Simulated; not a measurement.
# Zn4Os4, PBE: a self-consistent calculation at fixed positions

Program: an electronic-structure code (development build), plane waves with its own PAW datasets. The cell is a known structure type with other elements put in, at an estimated volume. It was generated, and needn't be a real material.

## Input

Lengths are in Å, energies in eV and positions fractional. Keys for the starting density, mixing and convergence are left out.

```yaml
crystal:
  lattice:
    - [5.486974, 0.0, 0.0]
    - [0.0, 3.169967, 0.0]
    - [0.0, 0.0, 6.192837]
  atoms:
    - { symbol: Zn, position: [0.19, 0.25, 0.57] }
    - { symbol: Zn, position: [0.31, 0.75, 0.07] }
    - { symbol: Zn, position: [0.69, 0.25, 0.93] }
    - { symbol: Zn, position: [0.81, 0.75, 0.43] }
    - { symbol: Os, position: [0.005, 0.25, 0.2] }
    - { symbol: Os, position: [0.495, 0.75, 0.7] }
    - { symbol: Os, position: [0.505, 0.25, 0.3] }
    - { symbol: Os, position: [0.995, 0.75, 0.8] }
kpoints:
  mp_grid: { grid: [4, 6, 3], shift: [0.5, 0.5, 0.0] }
magnetization:
  spin_polarized: false
scf:
  occupations: { method: fermi_dirac }
  lower_state_search: "off"
hamiltonian:
  pseudopotentials: { kind: paw }
  xc: pbe
basis:
  ecutwfc: 420
```

## Result

- Free energy: -58806.0407 eV per cell, -7350.7551 eV per atom (its zero depends on the PAW datasets)
- Energy extrapolated to zero smearing: -58805.9206 eV per cell
- Valence electrons: 112
- k-points at the start of the run: 12
- Spin: not polarised

Electrons near each atom are the smooth valence density's integral over a sphere (radii in Å: Zn 1.40, Os 1.40). The spheres may overlap, only waves up to 11 Å⁻¹ are summed, and the values aren't ionic charges.

| Atom | Electrons |
|---|---|
| Zn 1 | 12.38 |
| Zn 2 | 12.38 |
| Zn 3 | 12.38 |
| Zn 4 | 12.38 |
| Os 5 | 15.06 |
| Os 6 | 15.06 |
| Os 7 | 15.06 |
| Os 8 | 15.06 |

Long-wave Fourier components of the smooth valence density, as its integral over the cell times exp(-iG·r), in electrons:

| h k l | d, Å | Re | Im |
|---|---|---|---|
| 1 0 1 | 4.107 | 1.43 | 0.00 |
| 1 0 -1 | 4.107 | 1.43 | 0.00 |
| 0 0 2 | 3.096 | -8.52 | 0.00 |
| 0 1 1 | 2.822 | -18.4 | 0.00 |
| 0 1 -1 | 2.822 | 18.4 | 0.00 |
| 2 0 0 | 2.744 | 9.27 | 0.00 |
| 1 0 2 | 2.697 | -23.2 | 0.00 |
| 1 0 -2 | 2.697 | 23.2 | 0.00 |
| 1 1 1 | 2.509 | 25.0 | 0.00 |
| 1 1 -1 | 2.509 | 25.0 | 0.00 |
| 1 -1 1 | 2.509 | -25.0 | 0.00 |
| 1 -1 -1 | 2.509 | -25.0 | 0.00 |
| 2 0 1 | 2.508 | 7.08 | 0.00 |
| 2 0 -1 | 2.508 | -7.08 | 0.00 |

This state isn't known to be the ground state.
